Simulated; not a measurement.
# P2Co2Nb8, PBE: a self-consistent calculation at fixed positions

Program: an electronic-structure code (development build), plane waves with its own PAW datasets. The cell is strained, with displaced atoms. It was generated, and needn't be a real material.

## Input

Lengths are in Å, energies in eV and positions fractional. Keys for the starting density, mixing and convergence are left out.

```yaml
crystal:
  lattice:
    - [6.05969, -0.002448, -0.001619]
    - [-0.002448, 6.071444, 0.002184]
    - [-0.001322, 0.001783, 4.956836]
  atoms:
    - { symbol: P, position: [0.520188, 0.479396, 0.223951] }
    - { symbol: P, position: [0.504009, 0.553328, 0.762735] }
    - { symbol: Co, position: [0.963674, 0.983231, 0.230676] }
    - { symbol: Co, position: [0.02148, 0.98664, 0.757842] }
    - { symbol: Nb, position: [0.157442, 0.637823, 0.010427] }
    - { symbol: Nb, position: [0.324648, 0.176021, 0.014491] }
    - { symbol: Nb, position: [0.857387, 0.339157, 0.998717] }
    - { symbol: Nb, position: [0.635694, 0.819101, 0.008205] }
    - { symbol: Nb, position: [0.150323, 0.313098, 0.497061] }
    - { symbol: Nb, position: [0.313467, 0.851919, 0.441337] }
    - { symbol: Nb, position: [0.855636, 0.706417, 0.543381] }
    - { symbol: Nb, position: [0.642639, 0.169841, 0.529886] }
kpoints:
  mp_grid: { grid: [3, 3, 4], shift: [0.0, 0.0, 0.5] }
magnetization:
  spin_polarized: false
scf:
  occupations: { method: fermi_dirac }
  lower_state_search: "off"
hamiltonian:
  pseudopotentials: { kind: paw }
  xc: pbe
basis:
  ecutwfc: 420
```

## Result

- Free energy: -48184.1221 eV per cell, -4015.3435 eV per atom (its zero depends on the PAW datasets)
- Energy extrapolated to zero smearing: -48183.9445 eV per cell
- Valence electrons: 148
- k-points at the start of the run: 18
- Spin: not polarised

Electrons near each atom are the smooth valence density's integral over a sphere (radii in Å: P 1.39, Co 1.39, Nb 1.40). The spheres may overlap, only waves up to 11 Å⁻¹ are summed, and the values aren't ionic charges.

| Atom | Electrons |
|---|---|
| P 1 | 5.33 |
| P 2 | 5.42 |
| Co 3 | 17.45 |
| Co 4 | 17.55 |
| Nb 5 | 11.70 |
| Nb 6 | 11.64 |
| Nb 7 | 11.62 |
| Nb 8 | 11.86 |
| Nb 9 | 11.48 |
| Nb 10 | 11.61 |
| Nb 11 | 11.68 |
| Nb 12 | 11.41 |

Long-wave Fourier components of the smooth valence density, as its integral over the cell times exp(-iG·r), in electrons:

| h k l | d, Å | Re | Im |
|---|---|---|---|
| 0 1 0 | 6.071 | 25.0 | 2.60 |
| 1 0 0 | 6.060 | 25.9 | -1.87 |
| 0 0 1 | 4.957 | 4.67 | -1.12 |
| 1 -1 0 | 4.291 | 17.5 | -1.35 |
| 1 1 0 | 4.287 | 12.2 | 2.50 |
| 0 1 1 | 3.841 | -3.58 | -1.05 |
| 0 1 -1 | 3.838 | -5.05 | 2.26 |
| 1 0 -1 | 3.838 | 2.10 | -2.23 |
| 1 0 1 | 3.836 | -1.18 | 2.15 |
| 1 -1 -1 | 3.246 | -3.23 | 2.94 |
| 1 1 1 | 3.243 | 1.93 | -4.27 |
| 1 -1 1 | 3.243 | 5.68 | 7.10 |
| 1 1 -1 | 3.242 | -1.61 | -2.37 |
| 0 2 0 | 3.036 | -1.09 | 5.36 |

This state isn't known to be the ground state.
